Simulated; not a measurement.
# Cu4Sn5Sm2, a composed functional: a self-consistent calculation at fixed positions

Program: an electronic-structure code (development build), plane waves with its own PAW datasets. The cell is a crystal's, with a point defect. It was generated, and needn't be a real material.

## Input

Lengths are in Å, energies in eV and positions fractional. Keys for the starting density, mixing and convergence are left out.

```yaml
crystal:
  lattice:
    - [0.050303, 4.356539, -0.02668]
    - [4.354354, 0.050303, 0.003297]
    - [2.192999, 2.278906, -12.257867]
  atoms:
    - { symbol: Cu, position: [0.473242, 0.463687, 0.123567] }
    - { symbol: Sn, position: [0.141055, 0.139281, 0.711355] }
    - { symbol: Sn, position: [0.530669, 0.523726, 0.9055] }
    - { symbol: Sm, position: [0.650403, 0.672346, 0.651492] }
    - { symbol: Sm, position: [0.033555, 0.011385, 0.989356] }
    - { symbol: Cu, position: [0.286728, 0.808019, 0.424217] }
    - { symbol: Sn, position: [0.814079, 0.246173, 0.422693] }
    - { symbol: Sn, position: [0.386545, 0.969979, 0.194049] }
    - { symbol: Sn, position: [0.932531, 0.431398, 0.200635] }
    - { symbol: Cu, position: [0.093161, 0.604683, 0.799134] }
    - { symbol: Cu, position: [0.637776, 0.082269, 0.799601] }
kpoints:
  mp_grid: { grid: [4, 4, 2], shift: [0.0, 0.0, 0.5] }
magnetization:
  spin_polarized: false
scf:
  occupations: { method: gaussian, width: 0.0868 }
  lower_state_search: "off"
hamiltonian:
  pseudopotentials: { kind: paw }
  xc:
    exchange: { pbe: { weight: 1.0, kappa: 0.47, mu: 0.1391 } }
    correlation: pbe
basis:
  ecutwfc: 420
```

## Result

- Free energy: -72379.4250 eV per cell, -6579.9477 eV per atom (its zero depends on the PAW datasets)
- Energy extrapolated to zero smearing: -72379.2253 eV per cell
- Valence electrons: 178
- k-points at the start of the run: 16
- Spin: not polarised

Electrons near each atom are the smooth valence density's integral over a sphere (radii in Å: Cu 1.40, Sn 1.40, Sm 1.40). The spheres may overlap, only waves up to 11 Å⁻¹ are summed, and the values aren't ionic charges.

| Atom | Electrons |
|---|---|
| Cu 1 | 19.25 |
| Sn 2 | 12.69 |
| Sn 3 | 12.64 |
| Sm 4 | 13.78 |
| Sm 5 | 13.74 |
| Cu 6 | 18.17 |
| Sn 7 | 12.14 |
| Sn 8 | 12.55 |
| Sn 9 | 12.53 |
| Cu 10 | 19.03 |
| Cu 11 | 19.07 |

Long-wave Fourier components of the smooth valence density, as the integral over the cell of the density times exp(-iG·r), in electrons:

| h k l | d, Å | Re | Im |
|---|---|---|---|
| 0 0 1 | 12.245 | 19.3 | 16.3 |
| 0 0 2 | 6.123 | -27.6 | 7.12 |
| 1 0 1 | 4.297 | -16.9 | 8.23 |
| 0 1 0 | 4.288 | -5.49 | 3.58 |
| 0 1 1 | 4.285 | -17.4 | -4.48 |
| 1 0 0 | 4.279 | -10.5 | -7.61 |
| 0 0 3 | 4.082 | -31.5 | -38.8 |
| 1 0 2 | 3.862 | 0.87 | 9.96 |
| 0 1 -1 | 3.844 | -6.25 | -16.6 |
| 0 1 2 | 3.839 | -0.89 | 21.1 |
| 1 0 -1 | 3.823 | 4.80 | -8.22 |
| 1 0 3 | 3.275 | 2.37 | 1.21 |
| 0 1 -2 | 3.257 | 10.8 | -7.37 |
| 0 1 3 | 3.251 | 14.6 | -3.95 |

This state isn't known to be the ground state. Spin polarisation was switched off, and a magnetic state may lie much lower.
